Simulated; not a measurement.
# Si4Ir4Gd2, a composed functional: a self-consistent calculation at fixed positions

Program: an electronic-structure code (development build), plane waves with its own PAW datasets. The cell is a known structure type with other elements put in, at an estimated volume. It was generated, and needn't be a real material.

## Input

Lengths are in Å, energies in eV and positions fractional. Keys for the starting density, mixing and convergence are left out.

```yaml
crystal:
  lattice:
    - [0.0, 5.00736005, 3.14748357]
    - [0.0, -5.00736005, 3.14748357]
    - [5.81555597, 0.0, -3.14748357]
  atoms:
    - { symbol: Si, position: [0.694, 0.806, 0.25] }
    - { symbol: Si, position: [0.056, 0.444, 0.25] }
    - { symbol: Si, position: [0.306, 0.194, 0.75] }
    - { symbol: Si, position: [0.944, 0.556, 0.75] }
    - { symbol: Ir, position: [0.74713, 0.49713, 0.99426] }
    - { symbol: Ir, position: [0.00287, 0.75287, 0.50574] }
    - { symbol: Ir, position: [0.25287, 0.50287, 0.00574] }
    - { symbol: Ir, position: [0.99713, 0.24713, 0.49426] }
    - { symbol: Gd, position: [0.375, 0.125, 0.25] }
    - { symbol: Gd, position: [0.625, 0.875, 0.75] }
kpoints:
  mp_grid: { grid: [4, 4, 3], shift: [0.0, 0.0, 0.5] }
magnetization:
  spin_polarized: false
scf:
  occupations: { method: cold, width: 0.0599 }
  lower_state_search: "off"
hamiltonian:
  pseudopotentials: { kind: paw }
  xc: { exchange: rpbe, correlation: pbe }
basis:
  ecutwfc: 420
```

## Result

- Free energy: -69029.9446 eV per cell, -6902.9945 eV per atom (its zero depends on the PAW datasets)
- Energy extrapolated to zero smearing: -69029.9678 eV per cell
- Valence electrons: 120
- k-points at the start of the run: 17
- Spin: not polarised

Electrons near each atom are the smooth valence density's integral over a sphere (radii in Å: Si 1.40, Ir 1.40, Gd 1.40). The spheres may overlap, only waves up to 11 Å⁻¹ are summed, and the values aren't ionic charges.

| Atom | Electrons |
|---|---|
| Si 1 | 4.35 |
| Si 2 | 4.35 |
| Si 3 | 4.35 |
| Si 4 | 4.35 |
| Ir 5 | 16.46 |
| Ir 6 | 16.46 |
| Ir 7 | 16.46 |
| Ir 8 | 16.46 |
| Gd 9 | 15.77 |
| Gd 10 | 15.77 |

Long-wave Fourier components of the smooth valence density, as its integral over the cell times exp(-iG·r), in electrons:

| h k l | d, Å | Re | Im |
|---|---|---|---|
| 1 0 0 | 4.845 | 9.82 | 0.00 |
| 0 1 0 | 4.845 | -9.82 | 0.00 |
| 0 1 -1 | 4.845 | -9.83 | 0.00 |
| 1 0 -1 | 4.845 | -9.83 | 0.00 |
| 1 -1 1 | 3.795 | -18.4 | 0.00 |
| 1 -1 -1 | 3.795 | 18.4 | 0.00 |
| 0 1 1 | 3.135 | -36.0 | 0.00 |
| 1 0 1 | 3.135 | -36.0 | 0.00 |
| 0 1 -2 | 3.135 | -36.0 | 0.00 |
| 1 0 -2 | 3.135 | 36.0 | 0.00 |
| 0 0 2 | 2.908 | 13.8 | 0.00 |
| 1 -2 0 | 2.859 | -1.96 | 0.00 |
| 1 -2 1 | 2.859 | 1.95 | 0.00 |
| 2 -1 0 | 2.859 | 1.96 | 0.00 |

A later search on this cell and these settings reached a state 6.0 meV per atom lower, so the state above isn't the ground state.
